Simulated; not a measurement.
# Ni2LaSi2, r2SCAN: a self-consistent calculation at fixed positions

Program: an electronic-structure code (development build), plane waves with its own PAW datasets. The cell is a known structure type with other elements put in, at an estimated volume. It was generated, and needn't be a real material.

## Input

Lengths are in Å, energies in eV and positions fractional. Keys for the starting density, mixing and convergence are left out.

```yaml
crystal:
  lattice:
    - [0.0, 4.090645, 0.0]
    - [4.090645, 0.0, 0.0]
    - [2.045323, 2.045323, -4.948144]
  atoms:
    - { symbol: Ni, position: [0.75, 0.25, 0.5] }
    - { symbol: Ni, position: [0.25, 0.75, 0.5] }
    - { symbol: La, position: [0.0, 0.0, 0.0] }
    - { symbol: Si, position: [0.39, 0.39, 0.22] }
    - { symbol: Si, position: [0.61, 0.61, 0.78] }
kpoints:
  mp_grid: { grid: [5, 5, 4], shift: [0.5, 0.5, 0.0] }
magnetization:
  spin_polarized: false
scf:
  occupations: { method: fermi_dirac }
  lower_state_search: "off"
hamiltonian:
  pseudopotentials: { kind: paw }
  xc: r2scan
basis:
  ecutwfc: 500
```

## Result

- Free energy: -19236.5926 eV per cell, -3847.3185 eV per atom (its zero depends on the PAW datasets)
- Energy extrapolated to zero smearing: -19236.5290 eV per cell
- Valence electrons: 55
- k-points at the start of the run: 33
- Spin: not polarised

Electrons near each atom are the smooth valence density's integral over a sphere (radii in Å: Ni 1.38, La 1.40, Si 1.40). The spheres may overlap, only waves up to 11 Å⁻¹ are summed, and the values aren't ionic charges.

| Atom | Electrons |
|---|---|
| Ni 1 | 17.67 |
| Ni 2 | 17.67 |
| La 3 | 8.33 |
| Si 4 | 3.73 |
| Si 5 | 3.73 |

Long-wave Fourier components of the smooth valence density, as its integral over the cell times exp(-iG·r), in electrons:

| h k l | d, Å | Re | Im |
|---|---|---|---|
| 0 0 1 | 4.948 | -24.0 | 0.00 |
| 0 1 1 | 3.780 | 2.77 | 0.00 |
| 1 0 1 | 3.780 | 2.77 | 0.00 |
| 0 1 0 | 3.780 | 2.77 | 0.00 |
| 1 0 0 | 3.780 | 2.77 | 0.00 |
| 1 1 1 | 2.893 | -21.2 | 0.00 |
| 1 -1 0 | 2.893 | -21.2 | 0.00 |
| 0 1 2 | 2.568 | 3.46 | 0.00 |
| 0 1 -1 | 2.568 | 3.45 | 0.00 |
| 1 0 2 | 2.568 | 3.46 | 0.00 |
| 1 0 -1 | 2.568 | 3.45 | 0.00 |
| 1 1 2 | 2.497 | 27.6 | 0.00 |
| 1 -1 1 | 2.497 | 27.6 | 0.00 |
| 1 -1 -1 | 2.497 | 27.6 | 0.00 |

This state isn't known to be the ground state.
